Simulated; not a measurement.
# C, a composed functional: a self-consistent calculation at fixed positions

Program: an electronic-structure code (development build), plane waves with its own PAW datasets. The system is an isolated atom, molecule or cluster in a periodic box.

## Input

Lengths are in Å, energies in eV and positions fractional. Keys for the starting density, mixing and convergence are left out.

```yaml
crystal:
  lattice:
    - [10.920449, 0.0, 0.0]
    - [0.0, 11.071654, 0.0]
    - [0.0, 0.0, 10.701565]
  atoms:
    - { symbol: C, position: [0.5, 0.5, 0.5], spin: 2.0 }
kpoints:
  mp_grid: { grid: [1, 1, 1], shift: [0.0, 0.0, 0.0] }
magnetization:
  spin_polarized: true
scf:
  occupations: { method: fermi_dirac, width: 0.0125 }
hamiltonian:
  pseudopotentials: { kind: paw }
  xc: { exchange: r2scan, correlation: pbe }
basis:
  ecutwfc: 500
```

## Result

- Free energy: -243.9908 eV per cell, -243.9908 eV per atom (its zero depends on the PAW datasets)
- Energy extrapolated to zero smearing: -243.9908 eV per cell
- Valence electrons: 4
- k-points at the start of the run: 1 (the crystal's symmetry wasn't imposed)
- Spin: collinear
- Total spin moment of the cell: about 2.0 μB

Electrons near each atom are the smooth valence density's integral over a sphere (radii in Å: C 1.06). The spheres may overlap, only waves up to 11 Å⁻¹ are summed, and the values aren't ionic charges. The spin moments are the program's own, from other spheres that don't overlap.

| Atom | Electrons | Spin moment, μB |
|---|---|---|
| C 1 | 2.91 | 2.00 |

Long-wave Fourier components of the smooth valence density, as its integral over the cell times exp(-iG·r), in electrons:

| h k l | d, Å | Re | Im |
|---|---|---|---|
| 0 1 0 | 11.072 | -3.78 | 0.00 |
| 1 0 0 | 10.920 | -3.81 | 0.00 |
| 0 0 1 | 10.702 | -3.80 | 0.00 |
| 1 1 0 | 7.775 | 3.60 | 0.00 |
| 1 -1 0 | 7.775 | 3.60 | 0.00 |
| 0 1 1 | 7.695 | 3.60 | 0.00 |
| 0 1 -1 | 7.695 | 3.60 | 0.00 |
| 1 0 1 | 7.643 | 3.69 | 0.00 |
| 1 0 -1 | 7.643 | 3.56 | 0.00 |
| 1 1 1 | 6.290 | -3.49 | 0.00 |
| 1 1 -1 | 6.290 | -3.37 | 0.00 |
| 1 -1 1 | 6.290 | -3.49 | 0.00 |
| 1 -1 -1 | 6.290 | -3.37 | 0.00 |
| 0 2 0 | 5.536 | 3.21 | 0.00 |

This state isn't known to be the ground state.
